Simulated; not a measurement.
# Cs2Ta2I6, PBE: a self-consistent calculation at fixed positions

Program: an electronic-structure code (development build), plane waves with its own PAW datasets. The cell is a crystal's, with a point defect. It was generated, and needn't be a real material.

## Input

Lengths are in Å, energies in eV and positions fractional. Keys for the starting density, mixing and convergence are left out.

```yaml
crystal:
  lattice:
    - [7.986825, 0.286644, 0.096073]
    - [-3.745171, 6.99426, -0.277426]
    - [0.081621, -0.225031, 6.826476]
  atoms:
    - { symbol: Cs, position: [0.309869, 0.650997, 0.759893] }
    - { symbol: Cs, position: [0.676054, 0.334974, 0.253324] }
    - { symbol: Ta, position: [0.150621, 0.829014, 0.263987] }
    - { symbol: I, position: [0.328369, 0.167172, 0.766978] }
    - { symbol: I, position: [0.174703, 0.332476, 0.265783] }
    - { symbol: I, position: [0.840276, 0.168739, 0.739547] }
    - { symbol: I, position: [0.663516, 0.835701, 0.256989] }
    - { symbol: I, position: [0.82539, 0.662464, 0.743589] }
    - { symbol: Ta, position: [0.998812, 0.996081, 0.991505] }
    - { symbol: I, position: [0.99493, 0.98185, 0.482205] }
kpoints:
  mp_grid: { grid: [3, 3, 3], shift: [0.5, 0.5, 0.5] }
magnetization:
  spin_polarized: true
scf:
  occupations: { method: gaussian, width: 0.1116 }
hamiltonian:
  pseudopotentials: { kind: paw }
  xc: pbe
total_charge: 1
basis:
  ecutwfc: 420
```

## Result

- Free energy: -76288.7972 eV per cell, -7628.8797 eV per atom (its zero depends on the PAW datasets)
- Energy extrapolated to zero smearing: -76288.7813 eV per cell
- Valence electrons: 145
- k-points at the start of the run: 14
- Spin: collinear
- Total spin moment of the cell: about 3.0 μB

Electrons near each atom are the smooth valence density's integral over a sphere (radii in Å: Cs 1.40, Ta 1.40, I 1.40). The spheres may overlap, only waves up to 11 Å⁻¹ are summed, and the values aren't ionic charges. The spin moments are the program's own, from other spheres that don't overlap.

| Atom | Electrons | Spin moment, μB |
|---|---|---|
| Cs 1 | 6.66 | 0.00 |
| Cs 2 | 6.67 | 0.02 |
| Ta 3 | 11.02 | 0.84 |
| I 4 | 15.10 | 0.01 |
| I 5 | 15.09 | -0.01 |
| I 6 | 15.16 | 0.00 |
| I 7 | 15.10 | -0.02 |
| I 8 | 15.11 | 0.01 |
| Ta 9 | 10.88 | 0.83 |
| I 10 | 15.28 | -0.06 |

Long-wave Fourier components of the smooth valence density, as its integral over the cell times exp(-iG·r), in electrons:

| h k l | d, Å | Re | Im |
|---|---|---|---|
| 1 0 0 | 7.176 | 34.3 | 3.73 |
| 0 1 0 | 7.112 | 31.2 | -2.26 |
| 0 0 1 | 6.814 | -6.60 | 2.97 |
| 1 -1 0 | 6.749 | 37.8 | 2.10 |
| 0 1 -1 | 5.092 | -14.6 | -1.93 |
| 1 0 -1 | 4.963 | 3.40 | -3.70 |
| 1 -1 1 | 4.932 | 12.6 | -4.19 |
| 1 0 1 | 4.920 | -15.7 | -0.16 |
| 0 1 1 | 4.765 | 7.73 | -1.95 |
| 1 -1 -1 | 4.669 | -19.8 | 1.82 |
| 1 1 0 | 4.210 | 1.47 | 2.57 |
| 2 -1 0 | 3.985 | 8.97 | -3.20 |
| 1 -2 0 | 3.952 | 8.56 | -1.90 |
| 1 1 -1 | 3.655 | -6.18 | -4.30 |

This state isn't known to be the ground state.
